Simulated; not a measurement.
# Y4F4S4, r2SCAN: a self-consistent calculation at fixed positions

Program: an electronic-structure code (development build), plane waves with its own PAW datasets. The cell is a slab in vacuum. It was generated, and needn't be a real material.

## Input

Lengths are in Å, energies in eV and positions fractional. Keys for the starting density, mixing and convergence are left out.

```yaml
crystal:
  lattice:
    - [3.981549, 0.0, 0.0]
    - [-2.044401, -3.456833, 0.0]
    - [0.0, 0.0, 27.161901]
  atoms:
    - { symbol: "Y", position: [0.95048, 0.981359, 0.507552] }
    - { symbol: "Y", position: [0.919963, 0.851431, 0.208001] }
    - { symbol: F, position: [0.032182, 0.041248, 0.049646] }
    - { symbol: F, position: [0.019844, 0.912244, 0.362813] }
    - { symbol: "Y", position: [0.693393, 0.381642, 0.053628] }
    - { symbol: "Y", position: [0.273472, 0.589036, 0.359666] }
    - { symbol: F, position: [0.644984, 0.320207, 0.353362] }
    - { symbol: F, position: [0.383199, 0.631582, 0.046407] }
    - { symbol: S, position: [0.691171, 0.291591, 0.562819] }
    - { symbol: S, position: [0.199097, 0.52462, 0.256627] }
    - { symbol: S, position: [0.659406, 0.313388, 0.147546] }
    - { symbol: S, position: [0.394019, 0.674552, 0.449931] }
kpoints:
  mp_grid: { grid: [5, 5, 1], shift: [0.5, 0.5, 0.0] }
magnetization:
  spin_polarized: false
scf:
  occupations: { method: fermi_dirac }
  lower_state_search: "off"
hamiltonian:
  pseudopotentials: { kind: paw }
  xc: r2scan
basis:
  ecutwfc: 500
```

## Result

- Free energy: -22324.1331 eV per cell, -1860.3444 eV per atom (its zero depends on the PAW datasets)
- Energy extrapolated to zero smearing: -22324.0842 eV per cell
- Valence electrons: 96
- k-points at the start of the run: 13
- Spin: not polarised

Electrons near each atom are the smooth valence density's integral over a sphere (radii in Å: Y 1.40, F 0.96, S 1.32). The spheres may overlap, only waves up to 11 Å⁻¹ are summed, and the values aren't ionic charges.

| Atom | Electrons |
|---|---|
| Y 1 | 8.90 |
| Y 2 | 8.92 |
| F 3 | 6.81 |
| F 4 | 6.84 |
| Y 5 | 9.02 |
| Y 6 | 9.06 |
| F 7 | 6.82 |
| F 8 | 6.85 |
| S 9 | 5.31 |
| S 10 | 5.51 |
| S 11 | 5.49 |
| S 12 | 5.55 |

Long-wave Fourier components of the smooth valence density, as its integral over the cell times exp(-iG·r), in electrons:

| h k l | d, Å | Re | Im |
|---|---|---|---|
| 0 0 1 | 27.162 | -8.04 | -47.1 |
| 0 0 2 | 13.581 | 17.3 | -2.71 |
| 0 0 3 | 9.054 | 7.83 | -17.4 |
| 0 0 4 | 6.790 | 1.68 | -22.3 |
| 0 0 5 | 5.432 | 6.03 | -1.25 |
| 0 0 6 | 4.527 | 7.07 | -39.8 |
| 0 0 7 | 3.880 | -31.8 | -12.3 |
| 1 -1 0 | 3.473 | 7.86 | -2.53 |
| 0 1 0 | 3.457 | -2.84 | 2.50 |
| 1 -1 1 | 3.445 | -1.52 | -5.39 |
| 1 -1 -1 | 3.445 | 4.07 | 1.27 |
| 0 1 1 | 3.429 | 0.31 | 1.29 |
| 0 1 -1 | 3.429 | -9.28 | -7.43 |
| 1 0 0 | 3.427 | 7.05 | 3.84 |

This state isn't known to be the ground state.
